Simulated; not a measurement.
# O2Sm2Be4C2, LDA: a self-consistent calculation at fixed positions

Program: an electronic-structure code (development build), plane waves with its own PAW datasets. The cell is a stack of two films. It was generated, and needn't be a real material.

## Input

Lengths are in Å, energies in eV and positions fractional. Keys for the starting density, mixing and convergence are left out.

```yaml
crystal:
  lattice:
    - [3.375453, 0.005051, 0.030098]
    - [1.683352, -2.986677, 0.037478]
    - [0.108592, -0.093439, 12.021385]
  atoms:
    - { symbol: O, position: [0.3276, 0.655923, 0.081916] }
    - { symbol: O, position: [0.678649, 0.963645, 0.35411] }
    - { symbol: Sm, position: [0.027208, 0.257225, 0.214109] }
    - { symbol: Sm, position: [0.321895, 0.631643, 0.487052] }
    - { symbol: Be, position: [0.868938, 0.734517, 0.720492] }
    - { symbol: Be, position: [0.157094, 0.049842, 0.907349] }
    - { symbol: Be, position: [0.183663, 0.094376, 0.637836] }
    - { symbol: Be, position: [0.469243, 0.435143, 0.814768] }
    - { symbol: C, position: [0.508092, 0.427276, 0.685198] }
    - { symbol: C, position: [0.80111, 0.767182, 0.864951] }
kpoints:
  mp_grid: { grid: [6, 6, 2], shift: [0.5, 0.5, 0.5] }
magnetization:
  spin_polarized: false
scf:
  occupations: { method: fermi_dirac }
  lower_state_search: "off"
hamiltonian:
  pseudopotentials: { kind: paw }
  xc: lda
basis:
  ecutwfc: 420
```

## Result

- Free energy: -18038.9369 eV per cell, -1803.8937 eV per atom (its zero depends on the PAW datasets)
- Energy extrapolated to zero smearing: -18038.2561 eV per cell
- Valence electrons: 60
- k-points at the start of the run: 36
- Spin: not polarised

Electrons near each atom are the smooth valence density's integral over a sphere (radii in Å: O 0.95, Sm 1.40, Be 1.31, C 1.06). The spheres may overlap, only waves up to 11 Å⁻¹ are summed, and the values aren't ionic charges.

| Atom | Electrons |
|---|---|
| O 1 | 5.44 |
| O 2 | 5.56 |
| Sm 3 | 13.70 |
| Sm 4 | 13.95 |
| Be 5 | 2.84 |
| Be 6 | 1.92 |
| Be 7 | 2.39 |
| Be 8 | 3.08 |
| C 9 | 3.97 |
| C 10 | 3.79 |

Long-wave Fourier components of the smooth valence density, as its integral over the cell times exp(-iG·r), in electrons:

| h k l | d, Å | Re | Im |
|---|---|---|---|
| 0 0 1 | 12.019 | -8.42 | -11.2 |
| 0 0 2 | 6.009 | -2.15 | -1.73 |
| 0 0 3 | 4.006 | -12.1 | -0.28 |
| 0 0 4 | 3.005 | 4.70 | 5.20 |
| 0 1 0 | 2.989 | -6.03 | 3.73 |
| 1 0 0 | 2.943 | -0.71 | -7.25 |
| 1 1 0 | 2.935 | 8.01 | -0.30 |
| 0 1 1 | 2.911 | -4.20 | -6.63 |
| 0 1 -1 | 2.890 | 7.66 | -0.39 |
| 1 1 1 | 2.866 | -11.1 | -3.88 |
| 1 0 1 | 2.864 | 3.72 | -3.78 |
| 1 0 -1 | 2.853 | 8.16 | 9.46 |
| 1 1 -1 | 2.836 | 1.58 | -6.85 |
| 0 1 2 | 2.693 | -10.3 | 20.7 |

This state isn't known to be the ground state.
